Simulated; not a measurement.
# K4Cu4Br4, PBEsol: a self-consistent calculation at fixed positions

Program: an electronic-structure code (development build), plane waves with its own PAW datasets. The cell is a known structure type with other elements put in, at an estimated volume. It was generated, and needn't be a real material.

## Input

Lengths are in Å, energies in eV and positions fractional. Keys for the starting density, mixing and convergence are left out.

```yaml
crystal:
  lattice:
    - [0.0, 0.0, 6.09896144]
    - [5.24129509, -5.24129509, 3.04948072]
    - [5.24129509, 5.24129509, -3.04948072]
  atoms:
    - { symbol: K, position: [0.7484, 0.187, 0.187] }
    - { symbol: K, position: [0.0646, 0.187, 0.813] }
    - { symbol: K, position: [0.7484, 0.813, 0.813] }
    - { symbol: K, position: [0.4386, 0.813, 0.187] }
    - { symbol: Cu, position: [0.1103, 0.5, 0.2206] }
    - { symbol: Cu, position: [0.3897, 0.2206, 0.5] }
    - { symbol: Cu, position: [0.3897, 0.5, 0.7794] }
    - { symbol: Cu, position: [0.1103, 0.7794, 0.5] }
    - { symbol: Br, position: [0.2258, 0.778, 0.778] }
    - { symbol: Br, position: [0.9962, 0.778, 0.222] }
    - { symbol: Br, position: [0.2258, 0.222, 0.222] }
    - { symbol: Br, position: [0.5522, 0.222, 0.778] }
kpoints:
  mp_grid: { grid: [4, 3, 3], shift: [0.0, 0.5, 0.5] }
magnetization:
  spin_polarized: false
scf:
  occupations: { method: gaussian, width: 0.0702 }
  lower_state_search: "off"
hamiltonian:
  pseudopotentials: { kind: paw }
  xc: pbesol
total_charge: -2
basis:
  ecutwfc: 420
```

## Result

- Free energy: -43347.5715 eV per cell, -3612.2976 eV per atom (its zero depends on the PAW datasets)
- Energy extrapolated to zero smearing: -43347.5593 eV per cell
- Valence electrons: 142
- k-points at the start of the run: 14
- Spin: not polarised

Electrons near each atom are the smooth valence density's integral over a sphere (radii in Å: K 1.40, Cu 1.40, Br 1.40). The spheres may overlap, only waves up to 11 Å⁻¹ are summed, and the values aren't ionic charges.

| Atom | Electrons |
|---|---|
| K 1 | 7.92 |
| K 2 | 7.92 |
| K 3 | 7.92 |
| K 4 | 7.92 |
| Cu 5 | 19.11 |
| Cu 6 | 19.11 |
| Cu 7 | 19.11 |
| Cu 8 | 19.11 |
| Br 9 | 6.75 |
| Br 10 | 6.75 |
| Br 11 | 6.75 |
| Br 12 | 6.75 |

Long-wave Fourier components of the smooth valence density, as its integral over the cell times exp(-iG·r), in electrons:

| h k l | d, Å | Re | Im |
|---|---|---|---|
| 0 0 1 | 7.412 | -13.3 | 0.00 |
| 0 1 0 | 7.412 | -13.3 | 0.00 |
| 1 0 0 | 5.272 | 1.67 | -43.7 |
| 1 0 -1 | 5.272 | 1.68 | 43.7 |
| 1 1 0 | 5.272 | 1.68 | 43.7 |
| 1 1 -1 | 5.272 | 1.68 | -43.7 |
| 0 1 1 | 5.241 | -7.90 | 0.00 |
| 0 1 -1 | 5.241 | -7.89 | -0.01 |
| 1 0 1 | 3.717 | -0.83 | -3.08 |
| 1 0 -2 | 3.717 | -0.84 | 3.08 |
| 1 1 1 | 3.717 | -0.83 | 3.09 |
| 1 1 -2 | 3.717 | -0.84 | -3.09 |
| 1 2 0 | 3.717 | -0.84 | 3.08 |
| 1 2 -1 | 3.717 | -0.84 | -3.09 |

This state isn't known to be the ground state.
